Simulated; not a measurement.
# Mn3NiN, PBE: a self-consistent calculation at fixed positions

Program: an electronic-structure code (development build), plane waves with its own PAW datasets. The cell is a known structure type with other elements put in, then strained and with its atoms displaced. It was generated, and needn't be a real material.

## Input

Lengths are in Å, energies in eV and positions fractional. Keys for the starting density, mixing and convergence are left out.

```yaml
crystal:
  lattice:
    - [3.84461, 0.011905, 0.003193]
    - [0.011905, 3.853725, -0.007796]
    - [0.003193, -0.007796, 3.871818]
  atoms:
    - { symbol: Mn, position: [0.008563, 0.476244, 0.479794] }
    - { symbol: Mn, position: [0.507009, 0.002603, 0.509444] }
    - { symbol: Mn, position: [0.478023, 0.49357, 0.989543] }
    - { symbol: Ni, position: [0.01284, 0.992332, 0.996583] }
    - { symbol: "N", position: [0.50444, 0.517329, 0.502701] }
kpoints:
  mp_grid: { grid: [5, 5, 5], shift: [0.5, 0.5, 0.0] }
magnetization:
  spin_polarized: false
scf:
  occupations: { method: fermi_dirac, width: 0.1253 }
  lower_state_search: "off"
hamiltonian:
  pseudopotentials: { kind: paw }
  xc: pbe
basis:
  ecutwfc: 420
```

## Result

- Free energy: -17920.2397 eV per cell, -3584.0479 eV per atom (its zero depends on the PAW datasets)
- Energy extrapolated to zero smearing: -17920.0175 eV per cell
- Valence electrons: 68
- k-points at the start of the run: 63
- Spin: not polarised

Electrons near each atom are the smooth valence density's integral over a sphere (radii in Å: Mn 1.40, Ni 1.38, N 1.02). The spheres may overlap, only waves up to 11 Å⁻¹ are summed, and the values aren't ionic charges.

| Atom | Electrons |
|---|---|
| Mn 1 | 15.03 |
| Mn 2 | 15.05 |
| Mn 3 | 15.01 |
| Ni 4 | 17.55 |
| N 5 | 5.23 |

Long-wave Fourier components of the smooth valence density, as the integral over the cell of the density times exp(-iG·r), in electrons:

| h k l | d, Å | Re | Im |
|---|---|---|---|
| 0 0 1 | 3.872 | -0.54 | 0.38 |
| 0 1 0 | 3.854 | -0.47 | -1.30 |
| 1 0 0 | 3.845 | -0.55 | -2.87 |
| 0 1 -1 | 2.737 | 6.20 | 0.11 |
| 1 0 1 | 2.730 | 6.35 | -4.63 |
| 1 1 0 | 2.730 | 6.07 | 0.55 |
| 0 1 1 | 2.726 | 5.86 | 2.87 |
| 1 0 -1 | 2.726 | 6.32 | -0.14 |
| 1 -1 0 | 2.713 | 6.22 | 1.79 |
| 1 1 -1 | 2.233 | 33.7 | 0.35 |
| 1 1 1 | 2.229 | 33.2 | 3.11 |
| 1 -1 1 | 2.226 | 33.4 | -1.38 |
| 1 -1 -1 | 2.218 | 33.0 | -4.09 |
| 0 0 2 | 1.936 | 33.4 | 2.28 |

This state isn't known to be the ground state. Spin polarisation was switched off, and a magnetic state may lie much lower.
